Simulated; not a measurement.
# Mn2NdSi2, PBE: a self-consistent calculation at fixed positions

Program: an electronic-structure code (development build), plane waves with its own PAW datasets. The cell matches entry 1538707 of the Crystallography Open Database, at 0.965 times its volume per atom.

## Input

Lengths are in Å, energies in eV and positions fractional. Keys for the starting density, mixing and convergence are left out.

```yaml
crystal:
  lattice:
    - [-1.98364152, 1.98364152, 5.20835588]
    - [1.98364152, -1.98364152, 5.20835588]
    - [1.98364152, 1.98364152, -5.20835588]
  atoms:
    - { symbol: Mn, position: [0.75, 0.25, 0.5], spin: 4.5 }
    - { symbol: Mn, position: [0.25, 0.75, 0.5], spin: -4.5 }
    - { symbol: Nd, position: [0.0, 0.0, 0.0], spin: 3.0 }
    - { symbol: Si, position: [0.378, 0.378, 0.0] }
    - { symbol: Si, position: [0.622, 0.622, 0.0] }
kpoints:
  mp_grid: { grid: [5, 5, 6], shift: [0.0, 0.0, 0.0] }
magnetization:
  spin_polarized: true
scf:
  occupations: { method: methfessel_paxton, width: 0.1507 }
hamiltonian:
  pseudopotentials: { kind: paw }
  xc: pbe
basis:
  ecutwfc: 420
```

## Result

- Free energy: -16403.0502 eV per cell, -3280.6100 eV per atom (its zero depends on the PAW datasets)
- Energy extrapolated to zero smearing: -16403.0521 eV per cell
- Valence electrons: 52
- k-points at the start of the run: 76 (the crystal's symmetry wasn't imposed)
- Spin: collinear
- Total spin moment of the cell: about -0.6 μB

Electrons near each atom are the smooth valence density's integral over a sphere (radii in Å: Mn 1.40, Nd 1.40, Si 1.40). The spheres may overlap, only waves up to 11 Å⁻¹ are summed, and the values aren't ionic charges. The spin moments are the program's own, from other spheres that don't overlap.

| Atom | Electrons | Spin moment, μB |
|---|---|---|
| Mn 1 | 14.74 | -1.98 |
| Mn 2 | 14.74 | -1.98 |
| Nd 3 | 11.59 | 3.17 |
| Si 4 | 3.74 | 0.07 |
| Si 5 | 3.74 | 0.07 |

Long-wave Fourier components of the smooth valence density, as its integral over the cell times exp(-iG·r), in electrons:

| h k l | d, Å | Re | Im |
|---|---|---|---|
| 1 1 -1 | 5.208 | -15.6 | 0.00 |
| 0 1 0 | 3.708 | 5.74 | 0.00 |
| 0 1 -1 | 3.708 | 5.73 | 0.00 |
| 1 0 0 | 3.708 | 5.73 | 0.00 |
| 1 0 -1 | 3.708 | 5.74 | 0.00 |
| 0 0 1 | 2.805 | -12.2 | 0.00 |
| 1 -1 0 | 2.805 | -12.2 | 0.00 |
| 1 2 -1 | 2.613 | 6.30 | 0.00 |
| 1 2 -2 | 2.613 | 6.30 | 0.00 |
| 2 1 -1 | 2.613 | 6.30 | 0.00 |
| 2 1 -2 | 2.613 | 6.30 | 0.00 |
| 2 2 -2 | 2.604 | 22.7 | 0.00 |
| 0 2 -1 | 2.470 | 23.0 | 0.00 |
| 1 1 0 | 2.470 | 23.0 | 0.00 |

This state isn't known to be the ground state. An open f shell has many self-consistent states, and a run often ends in a higher one.
